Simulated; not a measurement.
# O4Cr2K2, r2SCAN: a self-consistent calculation at fixed positions

Program: an electronic-structure code (development build), plane waves with its own PAW datasets. The cell is a known structure type with other elements put in, at an estimated volume. It was generated, and needn't be a real material.

## Input

Lengths are in Å, energies in eV and positions fractional. Keys for the starting density, mixing and convergence are left out.

```yaml
crystal:
  lattice:
    - [-0.79506162, 4.82202687, -5.88534509]
    - [2.99550136, -1.60734229, 0.0]
    - [0.79506162, 1.60734229, 5.88534509]
  atoms:
    - { symbol: O, position: [0.2415, 0.761, 0.0365] }
    - { symbol: O, position: [0.7415, 0.761, 0.5365] }
    - { symbol: O, position: [0.2585, 0.239, 0.4635] }
    - { symbol: O, position: [0.7585, 0.239, 0.9635] }
    - { symbol: Cr, position: [0.0, 0.0, 0.0] }
    - { symbol: Cr, position: [0.5, 0.0, 0.5] }
    - { symbol: K, position: [0.0, 0.5, 0.5] }
    - { symbol: K, position: [0.5, 0.5, 0.0] }
kpoints:
  mp_grid: { grid: [4, 6, 4], shift: [0.0, 0.0, 0.5] }
magnetization:
  spin_polarized: true
scf:
  occupations: { method: gaussian, width: 0.02 }
hamiltonian:
  pseudopotentials: { kind: paw }
  xc: r2scan
basis:
  ecutwfc: 500
```

## Result

- Free energy: -12128.4362 eV per cell, -1516.0545 eV per atom (its zero depends on the PAW datasets)
- Energy extrapolated to zero smearing: -12128.4362 eV per cell
- Valence electrons: 70
- k-points at the start of the run: 48
- Spin: collinear
- Total spin moment of the cell: about 6.0 μB

Electrons near each atom are the smooth valence density's integral over a sphere (radii in Å: O 0.95, Cr 1.40, K 1.40). The spheres may overlap, only waves up to 11 Å⁻¹ are summed, and the values aren't ionic charges. The spin moments are the program's own, from other spheres that don't overlap.

| Atom | Electrons | Spin moment, μB |
|---|---|---|
| O 1 | 5.59 | -0.09 |
| O 2 | 5.59 | -0.09 |
| O 3 | 5.59 | -0.09 |
| O 4 | 5.59 | -0.09 |
| Cr 5 | 12.84 | 2.75 |
| Cr 6 | 12.84 | 2.75 |
| K 7 | 7.97 | 0.00 |
| K 8 | 7.97 | 0.00 |

Long-wave Fourier components of the smooth valence density, as the integral over the cell of the density times exp(-iG·r), in electrons:

| h k l | d, Å | Re | Im |
|---|---|---|---|
| 1 0 -1 | 5.885 | 15.8 | 0.00 |
| 0 1 0 | 2.969 | 9.53 | 0.00 |
| 2 0 -2 | 2.943 | 13.0 | 0.00 |
| 1 -1 -1 | 2.806 | 10.9 | 0.00 |
| 1 0 1 | 2.789 | 5.07 | 0.00 |
| 2 -1 0 | 2.789 | 5.07 | 0.00 |
| 2 0 0 | 2.710 | 9.70 | 0.00 |
| 1 -1 1 | 2.710 | 9.70 | 0.00 |
| 1 1 -1 | 2.518 | 40.3 | 0.00 |
| 0 0 2 | 2.366 | 36.6 | 0.00 |
| 3 -1 -1 | 2.366 | 36.6 | 0.00 |
| 2 -1 -2 | 2.246 | -0.52 | 0.00 |
| 3 0 -1 | 2.227 | 2.52 | 0.00 |
| 0 1 -2 | 2.227 | 2.52 | 0.00 |

This state isn't known to be the ground state.
